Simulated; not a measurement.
# P4Nd4Ag4, PBE: a self-consistent calculation at fixed positions

Program: an electronic-structure code (development build), plane waves with its own PAW datasets. The cell is a known structure type with other elements put in, at an estimated volume. It was generated, and needn't be a real material.

## Input

Lengths are in Å, energies in eV and positions fractional. Keys for the starting density, mixing and convergence are left out.

```yaml
crystal:
  lattice:
    - [4.39463355, 0.0, 8.20318292]
    - [-2.19731677, 3.80586838, 0.0]
    - [4.39463355, 0.0, -8.20318292]
  atoms:
    - { symbol: P, position: [0.29165, 0.6667, 0.04165] }
    - { symbol: P, position: [0.79165, 0.6667, 0.54165] }
    - { symbol: P, position: [0.2083, 0.3333, 0.4583] }
    - { symbol: P, position: [0.7083, 0.3333, 0.9583] }
    - { symbol: Nd, position: [0.0, 0.0, 0.0], spin: 3.0 }
    - { symbol: Nd, position: [0.5, 0.0, 0.5], spin: 3.0 }
    - { symbol: Nd, position: [0.25, 0.0, 0.75], spin: 3.0 }
    - { symbol: Nd, position: [0.75, 0.0, 0.25], spin: 3.0 }
    - { symbol: Ag, position: [0.04165, 0.6667, 0.29165] }
    - { symbol: Ag, position: [0.54165, 0.6667, 0.79165] }
    - { symbol: Ag, position: [0.4583, 0.3333, 0.2083] }
    - { symbol: Ag, position: [0.9583, 0.3333, 0.7083] }
kpoints:
  mp_grid: { grid: [3, 5, 3], shift: [0.5, 0.0, 0.5] }
magnetization:
  spin_polarized: true
scf:
  occupations: { method: fermi_dirac }
hamiltonian:
  pseudopotentials: { kind: paw }
  xc: pbe
basis:
  ecutwfc: 420
```

## Result

- Free energy: -62718.5101 eV per cell, -5226.5425 eV per atom (its zero depends on the PAW datasets)
- Energy extrapolated to zero smearing: -62718.2021 eV per cell
- Valence electrons: 152
- k-points at the start of the run: 16
- Spin: collinear
- Total spin moment of the cell: about 15.7 μB

Electrons near each atom are the smooth valence density's integral over a sphere (radii in Å: P 1.39, Nd 1.40, Ag 1.40). The spheres may overlap, only waves up to 11 Å⁻¹ are summed, and the values aren't ionic charges. The spin moments are the program's own, from other spheres that don't overlap.

| Atom | Electrons | Spin moment, μB |
|---|---|---|
| P 1 | 4.52 | -0.04 |
| P 2 | 4.52 | -0.04 |
| P 3 | 4.52 | -0.04 |
| P 4 | 4.52 | -0.04 |
| Nd 5 | 11.52 | 3.57 |
| Nd 6 | 11.52 | 3.57 |
| Nd 7 | 11.52 | 3.57 |
| Nd 8 | 11.52 | 3.57 |
| Ag 9 | 18.22 | 0.02 |
| Ag 10 | 18.22 | 0.02 |
| Ag 11 | 18.22 | 0.02 |
| Ag 12 | 18.22 | 0.02 |

Long-wave Fourier components of the smooth valence density, as its integral over the cell times exp(-iG·r), in electrons:

| h k l | d, Å | Re | Im |
|---|---|---|---|
| 2 0 -2 | 4.102 | -36.1 | 0.00 |
| 0 1 0 | 3.806 | -0.78 | 0.00 |
| 1 0 1 | 3.806 | -0.80 | -0.01 |
| 1 -1 1 | 3.806 | -0.79 | -0.01 |
| 1 1 -1 | 3.452 | -39.7 | 0.00 |
| 1 -1 -1 | 3.452 | 39.7 | 0.00 |
| 0 0 2 | 3.452 | -39.7 | -0.01 |
| 2 0 0 | 3.452 | 39.7 | 0.01 |
| 0 1 -2 | 3.452 | 39.7 | -0.01 |
| 2 -1 0 | 3.452 | -39.7 | -0.01 |
| 2 -1 -2 | 2.790 | 50.8 | 0.00 |
| 2 1 -2 | 2.790 | 50.8 | 0.00 |
| 1 0 -3 | 2.790 | 50.8 | -0.01 |
| 3 0 -1 | 2.790 | 50.8 | 0.01 |

This state isn't known to be the ground state. An open f shell has many self-consistent states, and a run often ends in a higher one.
